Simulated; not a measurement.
# Gd4H8, r2SCAN: a self-consistent calculation at fixed positions

Program: an electronic-structure code (development build), plane waves with its own PAW datasets. The cell is a known structure type with other elements put in, at an estimated volume. It was generated, and needn't be a real material.

## Input

Lengths are in Å, energies in eV and positions fractional. Keys for the starting density, mixing and convergence are left out.

```yaml
crystal:
  lattice:
    - [7.00146, 0.0, 0.0]
    - [0.0, 6.078008, 0.0]
    - [0.0, 0.0, 3.686559]
  atoms:
    - { symbol: Gd, position: [0.01, 0.24, 0.25] }
    - { symbol: Gd, position: [0.99, 0.76, 0.75] }
    - { symbol: Gd, position: [0.51, 0.26, 0.75] }
    - { symbol: Gd, position: [0.49, 0.74, 0.25] }
    - { symbol: H, position: [0.43, 0.24, 0.25] }
    - { symbol: H, position: [0.57, 0.76, 0.75] }
    - { symbol: H, position: [0.93, 0.26, 0.75] }
    - { symbol: H, position: [0.07, 0.74, 0.25] }
    - { symbol: H, position: [0.742, 0.004, 0.25] }
    - { symbol: H, position: [0.258, 0.996, 0.75] }
    - { symbol: H, position: [0.242, 0.496, 0.75] }
    - { symbol: H, position: [0.758, 0.504, 0.25] }
kpoints:
  mp_grid: { grid: [3, 3, 5], shift: [0.0, 0.0, 0.0] }
magnetization:
  spin_polarized: false
scf:
  occupations: { method: fermi_dirac, width: 0.0109 }
  lower_state_search: standard
hamiltonian:
  pseudopotentials: { kind: paw }
  xc: r2scan
basis:
  ecutwfc: 500
```

## Result

- Free energy: -37484.6975 eV per cell, -3123.7248 eV per atom (its zero depends on the PAW datasets)
- Energy extrapolated to zero smearing: -37484.6964 eV per cell
- Valence electrons: 80
- k-points at the start of the run: 23 (the crystal's symmetry wasn't imposed)
- Spin: not polarised

Electrons near each atom are the smooth valence density's integral over a sphere (radii in Å: Gd 1.40, H 0.66). The spheres may overlap, only waves up to 11 Å⁻¹ are summed, and the values aren't ionic charges.

| Atom | Electrons |
|---|---|
| Gd 1 | 15.97 |
| Gd 2 | 15.97 |
| Gd 3 | 15.97 |
| Gd 4 | 15.97 |
| H 5 | 0.76 |
| H 6 | 0.76 |
| H 7 | 0.76 |
| H 8 | 0.76 |
| H 9 | 0.63 |
| H 10 | 0.63 |
| H 11 | 0.63 |
| H 12 | 0.63 |

Long-wave Fourier components of the smooth valence density, as the integral over the cell of the density times exp(-iG·r), in electrons:

| h k l | d, Å | Re | Im |
|---|---|---|---|
| 1 1 0 | 4.590 | 3.03 | 0.00 |
| 1 -1 0 | 4.590 | 3.03 | 0.00 |
| 2 0 0 | 3.501 | 46.1 | 0.00 |
| 1 0 1 | 3.262 | -1.12 | 0.00 |
| 1 0 -1 | 3.262 | 1.12 | 0.00 |
| 0 2 0 | 3.039 | -42.8 | 0.00 |
| 2 1 0 | 3.034 | -2.74 | 0.00 |
| 2 -1 0 | 3.034 | 2.74 | 0.00 |
| 1 1 1 | 2.874 | -37.7 | 0.06 |
| 1 1 -1 | 2.874 | 37.7 | 0.06 |
| 1 -1 1 | 2.874 | 37.7 | -0.06 |
| 1 -1 -1 | 2.874 | -37.7 | -0.06 |
| 1 2 0 | 2.788 | -0.35 | 0.00 |
| 1 -2 0 | 2.788 | 0.35 | 0.00 |

This state isn't known to be the ground state. Spin polarisation was switched off, and a magnetic state may lie much lower.
